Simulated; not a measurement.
# O6H6Gd2, PBE: a self-consistent calculation at fixed positions

Program: an electronic-structure code (development build), plane waves with its own PAW datasets. The cell is a slab in vacuum. It was generated, and needn't be a real material.

## Input

Lengths are in Å, energies in eV and positions fractional. Keys for the starting density, mixing and convergence are left out.

```yaml
crystal:
  lattice:
    - [6.388076, 0.0, 0.0]
    - [3.173931, -5.692422, 0.0]
    - [0.0, 0.0, 18.98175987]
  atoms:
    - { symbol: O, position: [0.921155, 0.417064, 0.54670891] }
    - { symbol: O, position: [0.299498, 0.089624, 0.44779831] }
    - { symbol: O, position: [0.413083, 0.68174, 0.55220169] }
    - { symbol: O, position: [0.067283, 0.615097, 0.44939529] }
    - { symbol: O, position: [0.695608, 0.911261, 0.54344184] }
    - { symbol: O, position: [0.622674, 0.307838, 0.45520162] }
    - { symbol: H, position: [0.858426, 0.268393, 0.54739612] }
    - { symbol: H, position: [0.132415, 0.150482, 0.45274766] }
    - { symbol: H, position: [0.27039, 0.873211, 0.54459125] }
    - { symbol: H, position: [0.120231, 0.745735, 0.45004189] }
    - { symbol: H, position: [0.86057, 0.874835, 0.53570468] }
    - { symbol: H, position: [0.716961, 0.148178, 0.45096791] }
    - { symbol: Gd, position: [0.334001, 0.343939, 0.54645548] }
    - { symbol: Gd, position: [0.660095, 0.672048, 0.45039686] }
kpoints:
  mp_grid: { grid: [3, 3, 1], shift: [0.0, 0.5, 0.0] }
magnetization:
  spin_polarized: false
scf:
  occupations: { method: fermi_dirac }
  lower_state_search: "off"
hamiltonian:
  pseudopotentials: { kind: paw }
  xc: pbe
efield:
  axis: 3
  dipole_correction: true
basis:
  ecutwfc: 420
```

## Result

- Free energy: -22154.1417 eV per cell, -1582.4387 eV per atom (its zero depends on the PAW datasets)
- Energy extrapolated to zero smearing: -22153.3354 eV per cell
- Valence electrons: 78
- k-points at the start of the run: 5
- Spin: not polarised

Electrons near each atom are the smooth valence density's integral over a sphere (radii in Å: O 0.95, H 0.66, Gd 1.40). The spheres may overlap, only waves up to 11 Å⁻¹ are summed, and the values aren't ionic charges.

| Atom | Electrons |
|---|---|
| O 1 | 5.57 |
| O 2 | 5.78 |
| O 3 | 5.61 |
| O 4 | 5.69 |
| O 5 | 5.75 |
| O 6 | 5.83 |
| H 7 | 0.63 |
| H 8 | 1.12 |
| H 9 | 0.72 |
| H 10 | 0.86 |
| H 11 | 1.05 |
| H 12 | 1.20 |
| Gd 13 | 15.62 |
| Gd 14 | 15.64 |

Long-wave Fourier components of the smooth valence density, as its integral over the cell times exp(-iG·r), in electrons:

| h k l | d, Å | Re | Im |
|---|---|---|---|
| 0 0 1 | 18.982 | -73.6 | -0.62 |
| 0 0 2 | 9.491 | 61.3 | 1.05 |
| 0 0 3 | 6.327 | -43.4 | -1.14 |
| 0 1 0 | 5.692 | -17.3 | 1.39 |
| 1 0 0 | 5.579 | -15.9 | 1.10 |
| 1 1 0 | 5.563 | -16.2 | -0.11 |
| 0 1 1 | 5.452 | 20.3 | -1.98 |
| 0 1 -1 | 5.452 | 12.3 | -0.41 |
| 1 0 1 | 5.353 | 19.3 | -1.47 |
| 1 0 -1 | 5.353 | 10.8 | -0.81 |
| 1 1 1 | 5.338 | 10.8 | 0.49 |
| 1 1 -1 | 5.338 | 19.9 | -0.58 |
| 0 1 2 | 4.882 | -21.0 | 2.09 |
| 0 1 -2 | 4.882 | -6.06 | -0.77 |

This state isn't known to be the ground state.
